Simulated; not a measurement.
# FeGa7N8, LDA +U: a self-consistent calculation at fixed positions

Program: an electronic-structure code (development build), plane waves with its own PAW datasets. The cell is a crystal's, with a point defect. It was generated, and needn't be a real material.

## Input

Lengths are in Å, energies in eV and positions fractional. Keys for the starting density, mixing and convergence are left out.

```yaml
crystal:
  lattice:
    - [0.0, 4.48352025, 4.48352025]
    - [4.48352025, 0.0, 4.48352025]
    - [4.48352025, 4.48352025, 0.0]
  atoms:
    - { symbol: Fe, position: [0.0, 0.0, 0.0], spin: 4.0 }
    - { symbol: Ga, position: [0.0, 0.0, 0.5] }
    - { symbol: Ga, position: [0.0, 0.5, 0.0] }
    - { symbol: Ga, position: [0.0, 0.5, 0.5] }
    - { symbol: Ga, position: [0.5, 0.0, 0.0] }
    - { symbol: Ga, position: [0.5, 0.0, 0.5] }
    - { symbol: Ga, position: [0.5, 0.5, 0.0] }
    - { symbol: Ga, position: [0.5, 0.5, 0.5] }
    - { symbol: "N", position: [0.125, 0.125, 0.125] }
    - { symbol: "N", position: [0.125, 0.125, 0.625] }
    - { symbol: "N", position: [0.125, 0.625, 0.125] }
    - { symbol: "N", position: [0.125, 0.625, 0.625] }
    - { symbol: "N", position: [0.625, 0.125, 0.125] }
    - { symbol: "N", position: [0.625, 0.125, 0.625] }
    - { symbol: "N", position: [0.625, 0.625, 0.125] }
    - { symbol: "N", position: [0.625, 0.625, 0.625] }
kpoints:
  mp_grid: { grid: [4, 4, 4], shift: [0.0, 0.0, 0.0] }
magnetization:
  spin_polarized: true
scf:
  occupations: { method: fermi_dirac, width: 0.0593 }
hamiltonian:
  pseudopotentials: { kind: paw }
  xc: lda
  hubbard:
    projectors: all-electron-ortho-atomic
    sites: [{ species: Fe, l: d, u_eff: 2.39 }]
basis:
  ecutwfc: 420
total_charge: -1
```

## Result

- Free energy: -33354.3843 eV per cell, -2084.6490 eV per atom (its zero depends on the PAW datasets)
- Energy extrapolated to zero smearing: -33354.3819 eV per cell
- Valence electrons: 148
- k-points at the start of the run: 36 (the crystal's symmetry wasn't imposed)
- Spin: collinear
- Total spin moment of the cell: about 4.0 μB

Electrons near each atom are the smooth valence density's integral over a sphere (radii in Å: Fe 1.40, Ga 1.40, N 1.02). The spheres may overlap, only waves up to 11 Å⁻¹ are summed, and the values aren't ionic charges. The spin moments are the program's own, from other spheres that don't overlap.

| Atom | Electrons | Spin moment, μB |
|---|---|---|
| Fe 1 | 16.49 | 2.94 |
| Ga 2 | 13.13 | 0.01 |
| Ga 3 | 13.13 | 0.01 |
| Ga 4 | 13.11 | 0.01 |
| Ga 5 | 13.11 | 0.01 |
| Ga 6 | 13.13 | 0.01 |
| Ga 7 | 13.13 | 0.01 |
| Ga 8 | 13.12 | 0.00 |
| N 9 | 5.01 | 0.08 |
| N 10 | 5.01 | 0.08 |
| N 11 | 5.01 | 0.08 |
| N 12 | 5.01 | 0.00 |
| N 13 | 5.01 | 0.08 |
| N 14 | 5.01 | 0.00 |
| N 15 | 5.01 | 0.00 |
| N 16 | 5.01 | 0.00 |

Eigenvalues of the Hubbard occupation matrices (spin up; spin down):

- Fe 1 3d: 0.96 0.97 0.97 0.99 0.99; 0.07 0.17 0.19 0.19 0.93

Long-wave Fourier components of the smooth valence density, as its integral over the cell times exp(-iG·r), in electrons:

| h k l | d, Å | Re | Im |
|---|---|---|---|
| 0 0 1 | 5.177 | 2.93 | -0.08 |
| 0 1 0 | 5.177 | 2.93 | -0.08 |
| 1 0 0 | 5.177 | 2.93 | -0.08 |
| 1 1 1 | 5.177 | 2.93 | 0.08 |
| 0 1 1 | 4.484 | 2.78 | 0.00 |
| 1 0 1 | 4.484 | 2.74 | 0.00 |
| 1 1 0 | 4.484 | 2.74 | 0.00 |
| 0 1 -1 | 3.170 | 2.39 | 0.00 |
| 1 0 -1 | 3.170 | 2.48 | 0.00 |
| 1 1 2 | 3.170 | 2.48 | 0.00 |
| 1 2 1 | 3.170 | 2.48 | 0.00 |
| 1 -1 0 | 3.170 | 2.48 | 0.00 |
| 2 1 1 | 3.170 | 2.39 | 0.00 |
| 0 1 2 | 2.704 | 2.23 | 0.04 |

This state isn't known to be the ground state.
